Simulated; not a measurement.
# I6Cs2Ge2, r2SCAN: a self-consistent calculation at fixed positions

Program: an electronic-structure code (development build), plane waves with its own PAW datasets. The cell is strained, with displaced atoms. It was generated, and needn't be a real material.

## Input

Lengths are in Å, energies in eV and positions fractional. Keys for the starting density, mixing and convergence are left out.

```yaml
crystal:
  lattice:
    - [4.044333, 6.994448, -0.102025]
    - [-4.107302, 2.317987, 3.373751]
    - [4.178114, -2.508424, 6.961096]
  atoms:
    - { symbol: I, position: [0.989571, 0.978599, 0.496879] }
    - { symbol: I, position: [0.498961, 0.033892, 0.003108] }
    - { symbol: I, position: [0.244196, 0.507971, 0.284142] }
    - { symbol: I, position: [0.743792, 0.519376, 0.735482] }
    - { symbol: I, position: [0.25887, 0.521282, 0.738897] }
    - { symbol: I, position: [0.75212, 0.495258, 0.256669] }
    - { symbol: Cs, position: [0.995601, 0.016683, 0.988865] }
    - { symbol: Cs, position: [0.476736, 0.999556, 0.504757] }
    - { symbol: Ge, position: [0.97959, 0.534252, 0.547727] }
    - { symbol: Ge, position: [0.494788, 0.546384, 0.026192] }
kpoints:
  mp_grid: { grid: [3, 3, 2], shift: [0.5, 0.0, 0.0] }
magnetization:
  spin_polarized: false
scf:
  occupations: { method: fermi_dirac }
  lower_state_search: "off"
hamiltonian:
  pseudopotentials: { kind: paw }
  xc: r2scan
total_charge: 1
basis:
  ecutwfc: 500
```

## Result

- Free energy: -65159.7121 eV per cell, -6515.9712 eV per atom (its zero depends on the PAW datasets)
- Energy extrapolated to zero smearing: -65159.6626 eV per cell
- Valence electrons: 147
- k-points at the start of the run: 10
- Spin: not polarised

Electrons near each atom are the smooth valence density's integral over a sphere (radii in Å: I 1.40, Cs 1.40, Ge 1.40). The spheres may overlap, only waves up to 11 Å⁻¹ are summed, and the values aren't ionic charges.

| Atom | Electrons |
|---|---|
| I 1 | 15.11 |
| I 2 | 15.05 |
| I 3 | 15.05 |
| I 4 | 15.12 |
| I 5 | 15.06 |
| I 6 | 15.04 |
| Cs 7 | 6.65 |
| Cs 8 | 6.66 |
| Ge 9 | 12.71 |
| Ge 10 | 12.43 |

Long-wave Fourier components of the smooth valence density, as its integral over the cell times exp(-iG·r), in electrons:

| h k l | d, Å | Re | Im |
|---|---|---|---|
| 0 0 1 | 8.495 | -6.18 | 2.04 |
| 1 0 0 | 8.078 | -0.78 | 1.25 |
| 1 0 -1 | 5.912 | -39.9 | -3.43 |
| 0 1 0 | 5.798 | -40.0 | 8.33 |
| 1 0 1 | 5.797 | -40.1 | 4.12 |
| 0 1 1 | 4.811 | 1.94 | -6.26 |
| 0 1 -1 | 4.767 | 8.59 | -3.33 |
| 1 -1 0 | 4.745 | -0.34 | -4.04 |
| 1 1 0 | 4.676 | 1.48 | 2.13 |
| 0 0 2 | 4.248 | 5.43 | -7.24 |
| 1 -1 -1 | 4.178 | 3.81 | 6.60 |
| 1 -1 1 | 4.109 | 5.96 | 2.59 |
| 1 1 -1 | 4.102 | 6.27 | -1.28 |
| 1 1 1 | 4.090 | 4.88 | -9.00 |

This state isn't known to be the ground state.
